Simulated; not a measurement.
# F8Li4Cs4, PBE: a self-consistent calculation at fixed positions

Program: an electronic-structure code (development build), plane waves with its own PAW datasets. The cell is a slab in vacuum. It was generated, and needn't be a real material.

## Input

Lengths are in Å, energies in eV and positions fractional. Keys for the starting density, mixing and convergence are left out.

```yaml
crystal:
  lattice:
    - [6.482764, 0.0, 0.0]
    - [2.720374, -5.279321, 0.0]
    - [0.0, 0.0, 24.20517608]
  atoms:
    - { symbol: F, position: [0.676362, 0.658617, 0.35317235] }
    - { symbol: F, position: [0.322723, 0.349792, 0.51748305] }
    - { symbol: Li, position: [0.584484, 0.476634, 0.64883544] }
    - { symbol: Li, position: [0.588036, 0.948084, 0.38754273] }
    - { symbol: Li, position: [0.416627, 0.547279, 0.5550502] }
    - { symbol: Li, position: [0.415411, 0.055986, 0.48201128] }
    - { symbol: Cs, position: [0.191219, 0.660514, 0.40736944] }
    - { symbol: Cs, position: [0.173451, 0.176426, 0.62297379] }
    - { symbol: Cs, position: [0.814301, 0.342784, 0.4589531] }
    - { symbol: Cs, position: [0.815322, 0.855055, 0.57606506] }
    - { symbol: F, position: [0.686172, 0.16024, 0.35116456] }
    - { symbol: F, position: [0.309849, 0.845061, 0.51690881] }
    - { symbol: F, position: [0.283129, 0.62061, 0.6265779] }
    - { symbol: F, position: [0.289715, 0.107431, 0.40787511] }
    - { symbol: F, position: [0.713041, 0.416922, 0.57361109] }
    - { symbol: F, position: [0.720344, 0.884939, 0.45977026] }
kpoints:
  mp_grid: { grid: [3, 4, 1], shift: [0.0, 0.5, 0.0] }
magnetization:
  spin_polarized: false
scf:
  occupations: { method: cold, width: 0.0233 }
  lower_state_search: "off"
hamiltonian:
  pseudopotentials: { kind: paw }
  xc: pbe
efield:
  axis: 3
  dipole_correction: true
basis:
  ecutwfc: 420
```

## Result

- Free energy: -29984.4169 eV per cell, -1874.0261 eV per atom (its zero depends on the PAW datasets)
- Energy extrapolated to zero smearing: -29984.4169 eV per cell
- Valence electrons: 104
- k-points at the start of the run: 6
- Spin: not polarised

Electrons near each atom are the smooth valence density's integral over a sphere (radii in Å: F 0.96, Li 1.40, Cs 1.40). The spheres may overlap, only waves up to 11 Å⁻¹ are summed, and the values aren't ionic charges.

| Atom | Electrons |
|---|---|
| F 1 | 6.57 |
| F 2 | 6.71 |
| Li 3 | 3.14 |
| Li 4 | 4.52 |
| Li 5 | 4.63 |
| Li 6 | 4.26 |
| Cs 7 | 6.69 |
| Cs 8 | 6.69 |
| Cs 9 | 6.71 |
| Cs 10 | 6.70 |
| F 11 | 6.55 |
| F 12 | 6.70 |
| F 13 | 6.71 |
| F 14 | 6.71 |
| F 15 | 6.72 |
| F 16 | 6.71 |

Long-wave Fourier components of the smooth valence density, as its integral over the cell times exp(-iG·r), in electrons:

| h k l | d, Å | Re | Im |
|---|---|---|---|
| 0 0 1 | 24.205 | -85.7 | -3.17 |
| 0 0 2 | 12.103 | 42.5 | 3.41 |
| 0 0 3 | 8.068 | -0.34 | -0.15 |
| 0 0 4 | 6.051 | -20.0 | -3.84 |
| 1 0 0 | 5.763 | -14.9 | 0.05 |
| 1 0 1 | 5.606 | 22.5 | 5.69 |
| 1 0 -1 | 5.606 | 1.31 | -2.31 |
| 0 1 0 | 5.279 | -0.86 | 1.28 |
| 1 1 0 | 5.279 | 0.82 | -0.93 |
| 1 0 2 | 5.203 | -17.1 | -9.35 |
| 1 0 -2 | 5.203 | 6.50 | -0.39 |
| 0 1 1 | 5.158 | 0.19 | -9.44 |
| 0 1 -1 | 5.158 | -0.50 | 7.20 |
| 1 1 1 | 5.158 | 1.37 | 8.22 |

This state isn't known to be the ground state.
